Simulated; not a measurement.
# O6Cu3LuBa2, a composed functional +U: a self-consistent calculation at fixed positions

Program: an electronic-structure code (development build), plane waves with its own PAW datasets. The cell is strained, with displaced atoms. It was generated, and needn't be a real material.

## Input

Lengths are in Å, energies in eV and positions fractional. Keys for the starting density, mixing and convergence are left out.

```yaml
crystal:
  lattice:
    - [3.886407, 0.036982, 0.084691]
    - [0.036982, 3.796673, 0.033969]
    - [0.261161, 0.104749, 11.466937]
  atoms:
    - { symbol: O, position: [0.008416, 0.995347, 0.145869], spin: 0.0 }
    - { symbol: O, position: [0.022169, 0.991418, 0.841553], spin: 0.0 }
    - { symbol: Cu, position: [0.022664, 0.011913, 0.359622], spin: 1.0 }
    - { symbol: Cu, position: [0.968287, 0.989949, 0.639589], spin: 1.0 }
    - { symbol: Lu, position: [0.49633, 0.500517, 0.50076], spin: 0.0 }
    - { symbol: Ba, position: [0.483692, 0.493624, 0.198711], spin: 0.0 }
    - { symbol: Ba, position: [0.48949, 0.517813, 0.805936], spin: 0.0 }
    - { symbol: Cu, position: [0.992517, 0.999921, 0.995895], spin: 1.0 }
    - { symbol: O, position: [0.004129, 0.491355, 0.382758], spin: 0.0 }
    - { symbol: O, position: [0.500172, 0.017143, 0.38106], spin: 0.0 }
    - { symbol: O, position: [0.9998, 0.503762, 0.614767], spin: 0.0 }
    - { symbol: O, position: [0.495415, 0.008111, 0.61766], spin: 0.0 }
kpoints:
  mp_grid: { grid: [5, 5, 2], shift: [0.5, 0.0, 0.0] }
magnetization:
  spin_polarized: true
scf:
  occupations: { method: fermi_dirac, width: 0.0594 }
  lower_state_search: "off"
hamiltonian:
  pseudopotentials: { kind: paw }
  xc:
    exchange: { pbe: { weight: 1.0, kappa: 0.654, mu: 0.2092 } }
    correlation: { pbesol: 1.0 }
  hubbard:
    projectors: all-electron-ortho-atomic
    sites: [{ species: Cu, l: d, u_eff: 5.56 }]
basis:
  ecutwfc: 420
```

## Result

- Free energy: -49900.1569 eV per cell, -4158.3464 eV per atom (its zero depends on the PAW datasets)
- Energy extrapolated to zero smearing: -49900.1465 eV per cell
- Valence electrons: 138
- k-points at the start of the run: 26
- Spin: collinear, with every site's spin moment under 0.01 μB

Electrons near each atom are the smooth valence density's integral over a sphere (radii in Å: O 0.95, Cu 1.40, Lu 1.40, Ba 1.40). The spheres may overlap, only waves up to 11 Å⁻¹ are summed, and the values aren't ionic charges.

| Atom | Electrons |
|---|---|
| O 1 | 5.68 |
| O 2 | 5.67 |
| Cu 3 | 19.37 |
| Cu 4 | 19.36 |
| Lu 5 | 23.07 |
| Ba 6 | 7.42 |
| Ba 7 | 7.41 |
| Cu 8 | 19.58 |
| O 9 | 5.71 |
| O 10 | 5.70 |
| O 11 | 5.70 |
| O 12 | 5.70 |

Long-wave Fourier components of the smooth valence density, as its integral over the cell times exp(-iG·r), in electrons:

| h k l | d, Å | Re | Im |
|---|---|---|---|
| 0 0 1 | 11.457 | -33.9 | 0.62 |
| 0 0 2 | 5.729 | 20.1 | 0.70 |
| 1 0 0 | 3.883 | 28.2 | -0.91 |
| 0 0 3 | 3.819 | 18.1 | 1.13 |
| 0 1 0 | 3.796 | 28.6 | -0.30 |
| 1 0 1 | 3.728 | 13.9 | 0.35 |
| 1 0 -1 | 3.629 | 21.6 | -0.35 |
| 0 1 1 | 3.622 | 14.8 | 1.72 |
| 0 1 -1 | 3.584 | 20.5 | 0.49 |
| 1 0 2 | 3.282 | 0.12 | 1.59 |
| 0 1 2 | 3.190 | -3.67 | 0.16 |
| 1 0 -2 | 3.150 | -10.4 | 0.37 |
| 0 1 -2 | 3.139 | -8.06 | -0.75 |
| 0 0 4 | 2.864 | -17.9 | -0.69 |

This state isn't known to be the ground state.
